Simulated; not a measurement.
# Pd2LaSi2, a composed functional: a self-consistent calculation at fixed positions

Program: an electronic-structure code (development build), plane waves with its own PAW datasets. The cell is a known structure type with other elements put in, at an estimated volume. It was generated, and needn't be a real material.

## Input

Lengths are in Å, energies in eV and positions fractional. Keys for the starting density, mixing and convergence are left out.

```yaml
crystal:
  lattice:
    - [0.0, 4.32069698, 0.0]
    - [4.32069698, 0.0, 0.0]
    - [2.16034798, 2.16034798, -5.06449769]
  atoms:
    - { symbol: Pd, position: [0.75, 0.25, 0.5] }
    - { symbol: Pd, position: [0.25, 0.75, 0.5] }
    - { symbol: La, position: [0.0, 0.0, 0.0] }
    - { symbol: Si, position: [0.375, 0.375, 0.25] }
    - { symbol: Si, position: [0.625, 0.625, 0.75] }
kpoints:
  mp_grid: { grid: [3, 3, 2], shift: [0, 0, 0] }
magnetization:
  spin_polarized: false
scf:
  occupations: { method: fermi_dirac }
hamiltonian:
  pseudopotentials: { kind: paw }
  xc:
    exchange: hjs_pbesol
    correlation: pbesol
    exx: { coeff: 0.257, omega: 0.207 }
basis:
  ecutwfc: 420
```

## Result

The hybrid ran on the mesh above. Its free energy and density were then corrected to a 5×5×4 mesh, by adding the change that a PBEsol run showed between the two meshes.

- Free energy: -21303.6257 eV per cell, -4260.7251 eV per atom (its zero depends on the PAW datasets)
- Valence electrons: 55
- k-points at the start of the run: 8
- Spin: not polarised

Electrons near each atom are the smooth valence density's integral over a sphere (radii in Å: Pd 1.40, La 1.40, Si 1.40). The spheres may overlap, only waves up to 11 Å⁻¹ are summed, and the values aren't ionic charges.

| Atom | Electrons |
|---|---|
| Pd 1 | 17.51 |
| Pd 2 | 17.51 |
| La 3 | 8.12 |
| Si 4 | 3.45 |
| Si 5 | 3.45 |

Long-wave Fourier components of the smooth valence density, as its integral over the cell times exp(-iG·r), in electrons:

| h k l | d, Å | Re | Im |
|---|---|---|---|
| 0 0 1 | 5.064 | -23.3 | 0.00 |
| 0 1 0 | 3.974 | 3.12 | 0.00 |
| 1 0 0 | 3.974 | 3.12 | 0.00 |
| 0 1 1 | 3.974 | 3.12 | 0.00 |
| 1 0 1 | 3.974 | 3.12 | 0.00 |
| 1 1 1 | 3.055 | -17.5 | 0.00 |
| 1 -1 0 | 3.055 | -17.5 | 0.00 |
| 0 1 -1 | 2.660 | 4.06 | 0.00 |
| 1 0 -1 | 2.660 | 4.06 | 0.00 |
| 0 1 2 | 2.660 | 4.05 | 0.00 |
| 1 0 2 | 2.660 | 4.05 | 0.00 |
| 1 1 0 | 2.616 | 23.7 | 0.00 |
| 1 1 2 | 2.616 | 23.7 | 0.00 |
| 1 -1 1 | 2.616 | 23.7 | 0.00 |

This state isn't known to be the ground state.
